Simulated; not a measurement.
# Au3Cd3Zn3, a composed functional: a self-consistent calculation at fixed positions

Program: an electronic-structure code (development build), plane waves with its own PAW datasets. The cell is a known structure type with other elements put in, then strained and with its atoms displaced. It was generated, and needn't be a real material.

## Input

Lengths are in Å, energies in eV and positions fractional. Keys for the starting density, mixing and convergence are left out.

```yaml
crystal:
  lattice:
    - [7.126184, -0.177979, -0.033806]
    - [-3.717226, 5.869216, -0.093718]
    - [-0.017704, -0.066894, 3.796977]
  atoms:
    - { symbol: Au, position: [0.996726, 0.97275, 0.012166] }
    - { symbol: Cd, position: [0.761603, 0.99613, 0.482862] }
    - { symbol: Cd, position: [0.236832, 0.273786, 0.5135] }
    - { symbol: Cd, position: [0.989937, 0.735375, 0.505471] }
    - { symbol: Au, position: [0.31534, 0.67126, 0.465356] }
    - { symbol: Au, position: [0.649512, 0.335643, 0.434193] }
    - { symbol: Zn, position: [0.40295, 0.015307, 0.958292] }
    - { symbol: Zn, position: [0.595908, 0.597768, 0.050036] }
    - { symbol: Zn, position: [0.986388, 0.389983, 0.036592] }
kpoints:
  mp_grid: { grid: [2, 2, 3], shift: [0, 0, 0] }
magnetization:
  spin_polarized: false
scf:
  occupations: { method: gaussian, width: 0.0545 }
hamiltonian:
  pseudopotentials: { kind: paw }
  xc: { exchange: pbe, correlation: pbe, exx: { coeff: 0.446 } }
basis:
  ecutwfc: 420
```

## Result

The hybrid ran on the mesh above. Its free energy and density were then corrected to a 3×3×5 mesh, by adding the change that a PBE run showed between the two meshes.

- Free energy: -74183.8879 eV per cell, -8242.6542 eV per atom (its zero depends on the PAW datasets)
- Valence electrons: 153
- k-points at the start of the run: 8
- Spin: not polarised

Electrons near each atom are the smooth valence density's integral over a sphere (radii in Å: Au 1.40, Cd 1.40, Zn 1.40). The spheres may overlap, only waves up to 11 Å⁻¹ are summed, and the values aren't ionic charges.

| Atom | Electrons |
|---|---|
| Au 1 | 18.36 |
| Cd 2 | 19.01 |
| Cd 3 | 19.07 |
| Cd 4 | 19.22 |
| Au 5 | 18.06 |
| Au 6 | 18.09 |
| Zn 7 | 11.13 |
| Zn 8 | 11.21 |
| Zn 9 | 11.15 |

Long-wave Fourier components of the smooth valence density, as its integral over the cell times exp(-iG·r), in electrons:

| h k l | d, Å | Re | Im |
|---|---|---|---|
| 1 -1 0 | 6.205 | 12.1 | -1.47 |
| 1 0 0 | 5.923 | 13.7 | 0.50 |
| 0 1 0 | 5.772 | 7.06 | 2.06 |
| 0 0 1 | 3.795 | -31.2 | -12.2 |
| 2 -1 0 | 3.559 | 16.5 | -3.23 |
| 1 -2 0 | 3.461 | 8.98 | 9.28 |
| 1 1 0 | 3.314 | 11.0 | 15.2 |
| 1 -1 1 | 3.252 | 6.30 | -3.73 |
| 1 0 -1 | 3.237 | -4.83 | 0.02 |
| 0 1 -1 | 3.226 | 8.89 | -7.97 |
| 1 -1 -1 | 3.222 | 2.79 | -5.45 |
| 1 0 1 | 3.155 | 9.55 | 3.83 |
| 0 1 1 | 3.118 | 7.46 | 6.40 |
| 2 -2 0 | 3.102 | -1.75 | 3.61 |

This state isn't known to be the ground state.
